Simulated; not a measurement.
# ScRh3, PBEsol with spin-orbit coupling: a self-consistent calculation at fixed positions

Program: an electronic-structure code (development build), plane waves with its own PAW datasets. The cell is strained, with displaced atoms. It was generated, and needn't be a real material.

## Input

Lengths are in Å, energies in eV and positions fractional. Keys for the starting density, mixing and convergence are left out.

```yaml
crystal:
  lattice:
    - [3.814835, 0.009712, -0.03175]
    - [0.009712, 3.852731, 0.08734]
    - [-0.03175, 0.08734, 4.043854]
  atoms:
    - { symbol: Sc, position: [0.988788, 0.966544, 0.941741] }
    - { symbol: Rh, position: [0.003167, 0.470153, 0.552837], spin: 1, spin_axis: [-0.00785, 0.02159, 0.99974] }
    - { symbol: Rh, position: [0.477496, 0.00267, 0.487316], spin: 1, spin_axis: [-0.00785, 0.02159, 0.99974] }
    - { symbol: Rh, position: [0.485529, 0.506267, 0.007052], spin: 1, spin_axis: [-0.00785, 0.02159, 0.99974] }
kpoints:
  mp_grid: { grid: [5, 5, 5], shift: [0.0, 0.0, 0.0] }
magnetization:
  noncollinear: true
  spin_orbit: true
scf:
  occupations: { method: fermi_dirac }
hamiltonian:
  pseudopotentials: { kind: paw_fr }
  xc: pbesol
basis:
  ecutwfc: 420
```

## Result

- Free energy: -21134.6688 eV per cell, -5283.6672 eV per atom (its zero depends on the PAW datasets)
- Energy extrapolated to zero smearing: -21134.6060 eV per cell
- Valence electrons: 62
- k-points at the start of the run: 125
- Spin: spinor wavefunctions, with every site's spin moment under 0.01 μB

Electrons near each atom are the smooth valence density's integral over a sphere (radii in Å: Sc 1.40, Rh 1.40). The spheres may overlap, only waves up to 11 Å⁻¹ are summed, and the values aren't ionic charges.

| Atom | Electrons |
|---|---|
| Sc 1 | 10.12 |
| Rh 2 | 16.47 |
| Rh 3 | 16.39 |
| Rh 4 | 16.39 |

Long-wave Fourier components of the smooth valence density, as the integral over the cell of the density times exp(-iG·r), in electrons:

| h k l | d, Å | Re | Im |
|---|---|---|---|
| 0 0 1 | 4.040 | -4.91 | 5.51 |
| 0 1 0 | 3.850 | -4.98 | -0.47 |
| 1 0 0 | 3.814 | -4.87 | -2.65 |
| 0 1 1 | 2.851 | -5.20 | 2.09 |
| 1 0 -1 | 2.797 | -3.79 | -5.60 |
| 1 0 1 | 2.751 | -4.19 | 7.64 |
| 0 1 -1 | 2.728 | -5.31 | 4.87 |
| 1 1 0 | 2.717 | -4.00 | -0.74 |
| 1 -1 0 | 2.702 | -3.76 | 0.94 |
| 1 -1 -1 | 2.292 | 28.1 | 0.69 |
| 1 1 1 | 2.276 | 27.4 | 3.24 |
| 1 1 -1 | 2.235 | 27.0 | 4.42 |
| 1 -1 1 | 2.203 | 26.0 | -0.44 |
| 0 0 2 | 2.020 | 21.8 | -0.94 |

This state isn't known to be the ground state.
